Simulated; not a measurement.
# Co10Nd2, r2SCAN: a self-consistent calculation at fixed positions

Program: an electronic-structure code (development build), plane waves with its own PAW datasets. The cell matches entry 1524252 of the Crystallography Open Database, at 0.970 times its volume per atom.

## Input

Lengths are in Å, energies in eV and positions fractional. Keys for the starting density, mixing and convergence are left out.

```yaml
crystal:
  lattice:
    - [2.47939582, 4.29444224, 0.0]
    - [7.43818747, -4.29444224, 0.0]
    - [0.0, 0.0, 3.91952394]
  atoms:
    - { symbol: Co, position: [0.0, 0.3333, 0.0], spin: 3.0 }
    - { symbol: Co, position: [0.5, 0.8333, 0.0], spin: 3.0 }
    - { symbol: Co, position: [0.49995, 0.16665, 0.0], spin: 3.0 }
    - { symbol: Co, position: [0.99995, 0.66665, 0.0], spin: 3.0 }
    - { symbol: Co, position: [0.25, 0.25, 0.5], spin: 3.0 }
    - { symbol: Co, position: [0.75, 0.75, 0.5], spin: 3.0 }
    - { symbol: Co, position: [0.0, 0.5, 0.5], spin: 3.0 }
    - { symbol: Co, position: [0.5, 0.0, 0.5], spin: 3.0 }
    - { symbol: Co, position: [0.25, 0.75, 0.5], spin: 3.0 }
    - { symbol: Co, position: [0.75, 0.25, 0.5], spin: 3.0 }
    - { symbol: Nd, position: [0.0, 0.0, 0.0], spin: 3.0 }
    - { symbol: Nd, position: [0.5, 0.5, 0.0], spin: 3.0 }
kpoints:
  mp_grid: { grid: [4, 2, 5], shift: [0.5, 0.0, 0.0] }
magnetization:
  spin_polarized: true
scf:
  occupations: { method: fermi_dirac }
hamiltonian:
  pseudopotentials: { kind: paw }
  xc: r2scan
basis:
  ecutwfc: 500
```

## Result

- Free energy: -66006.5402 eV per cell, -5500.5450 eV per atom (its zero depends on the PAW datasets)
- Energy extrapolated to zero smearing: -66006.3258 eV per cell
- Valence electrons: 198
- k-points at the start of the run: 20 (the crystal's symmetry wasn't imposed)
- Spin: collinear
- Total spin moment of the cell: about 9.2 μB

Electrons near each atom are the smooth valence density's integral over a sphere (radii in Å: Co 1.39, Nd 1.40). The spheres may overlap, only waves up to 11 Å⁻¹ are summed, and the values aren't ionic charges. The spin moments are the program's own, from other spheres that don't overlap.

| Atom | Electrons | Spin moment, μB |
|---|---|---|
| Co 1 | 16.95 | 1.82 |
| Co 2 | 16.95 | 1.82 |
| Co 3 | 16.95 | 1.82 |
| Co 4 | 16.95 | 1.82 |
| Co 5 | 16.93 | 1.82 |
| Co 6 | 16.93 | 1.82 |
| Co 7 | 16.94 | 1.81 |
| Co 8 | 16.94 | 1.81 |
| Co 9 | 16.93 | 1.82 |
| Co 10 | 16.93 | 1.82 |
| Nd 11 | 11.63 | -3.30 |
| Nd 12 | 11.63 | -3.30 |

Long-wave Fourier components of the smooth valence density, as its integral over the cell times exp(-iG·r), in electrons:

| h k l | d, Å | Re | Im |
|---|---|---|---|
| 1 -1 0 | 4.294 | -39.4 | 0.00 |
| 0 2 0 | 4.294 | -39.5 | -0.01 |
| 1 1 0 | 4.294 | -39.5 | -0.01 |
| 0 0 1 | 3.920 | -10.8 | 0.00 |
| 1 -1 1 | 2.895 | 12.6 | 0.00 |
| 1 -1 -1 | 2.895 | 12.6 | 0.00 |
| 0 2 1 | 2.895 | 12.5 | -0.01 |
| 0 2 -1 | 2.895 | 12.5 | -0.01 |
| 1 1 1 | 2.895 | 12.5 | -0.01 |
| 1 1 -1 | 2.895 | 12.5 | -0.01 |
| 1 -3 0 | 2.479 | 32.2 | -0.01 |
| 2 0 0 | 2.479 | 32.3 | 0.01 |
| 1 3 0 | 2.479 | 32.2 | 0.03 |
| 2 -2 0 | 2.147 | 47.7 | 0.00 |

This state isn't known to be the ground state. An open f shell has many self-consistent states, and a run often ends in a higher one.
